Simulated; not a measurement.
# SnLi8O6, PBE: a self-consistent calculation at fixed positions

Program: an electronic-structure code (development build), plane waves with its own PAW datasets. The cell is strained, with displaced atoms. It was generated, and needn't be a real material.

## Input

Lengths are in Å, energies in eV and positions fractional. Keys for the starting density, mixing and convergence are left out.

```yaml
crystal:
  lattice:
    - [2.616594, 4.756013, -0.047621]
    - [-2.683946, 4.794899, -0.03272]
    - [0.008573, -3.226839, 5.063525]
  atoms:
    - { symbol: Sn, position: [0.01864, 0.00589, 0.016359] }
    - { symbol: Li, position: [0.433822, 0.098635, 0.317742] }
    - { symbol: Li, position: [0.77934, 0.45174, 0.339233] }
    - { symbol: Li, position: [0.119877, 0.756715, 0.337377] }
    - { symbol: Li, position: [0.571234, 0.869891, 0.657717] }
    - { symbol: Li, position: [0.228317, 0.562733, 0.671785] }
    - { symbol: Li, position: [0.900695, 0.217732, 0.648585] }
    - { symbol: Li, position: [0.32171, 0.312143, 0.977626] }
    - { symbol: Li, position: [0.673148, 0.666887, 0.000468] }
    - { symbol: O, position: [0.413397, 0.745836, 0.252533] }
    - { symbol: O, position: [0.084609, 0.394757, 0.245011] }
    - { symbol: O, position: [0.767616, 0.07578, 0.246811] }
    - { symbol: O, position: [0.609856, 0.218428, 0.732672] }
    - { symbol: O, position: [0.919199, 0.608865, 0.756721] }
    - { symbol: O, position: [0.227239, 0.928093, 0.755591] }
kpoints:
  mp_grid: { grid: [4, 4, 4], shift: [0.0, 0.5, 0.0] }
magnetization:
  spin_polarized: false
scf:
  occupations: { method: fermi_dirac }
  lower_state_search: "off"
hamiltonian:
  pseudopotentials: { kind: paw }
  xc: pbe
basis:
  ecutwfc: 420
```

## Result

- Free energy: -11077.7543 eV per cell, -738.5170 eV per atom (its zero depends on the PAW datasets)
- Energy extrapolated to zero smearing: -11077.7543 eV per cell
- Valence electrons: 74
- k-points at the start of the run: 32
- Spin: not polarised

Electrons near each atom are the smooth valence density's integral over a sphere (radii in Å: Sn 1.40, Li 1.40, O 0.95). The spheres may overlap, only waves up to 11 Å⁻¹ are summed, and the values aren't ionic charges.

| Atom | Electrons |
|---|---|
| Sn 1 | 12.73 |
| Li 2 | 4.61 |
| Li 3 | 4.49 |
| Li 4 | 4.28 |
| Li 5 | 4.63 |
| Li 6 | 4.30 |
| Li 7 | 4.52 |
| Li 8 | 3.14 |
| Li 9 | 3.08 |
| O 10 | 5.74 |
| O 11 | 5.78 |
| O 12 | 5.71 |
| O 13 | 5.70 |
| O 14 | 5.75 |
| O 15 | 5.76 |

Long-wave Fourier components of the smooth valence density, as the integral over the cell of the density times exp(-iG·r), in electrons:

| h k l | d, Å | Re | Im |
|---|---|---|---|
| 0 0 1 | 5.036 | 8.31 | -0.99 |
| 1 1 -1 | 4.575 | 9.45 | -0.73 |
| 0 1 0 | 4.451 | 10.3 | 0.12 |
| 1 0 0 | 4.390 | 10.3 | -0.81 |
| 1 1 0 | 4.005 | 7.69 | -1.56 |
| 0 1 -1 | 3.974 | 8.66 | -0.24 |
| 1 0 -1 | 3.956 | 9.11 | -1.53 |
| 1 1 -2 | 2.987 | 4.85 | 0.31 |
| 0 1 1 | 2.930 | 5.50 | -0.03 |
| 1 0 1 | 2.902 | 5.80 | -1.66 |
| 1 2 -1 | 2.746 | -8.05 | -0.74 |
| 2 1 -1 | 2.712 | -7.58 | -0.63 |
| 1 -1 0 | 2.650 | -5.46 | 0.56 |
| 1 0 -2 | 2.542 | 2.79 | 0.39 |

This state isn't known to be the ground state.
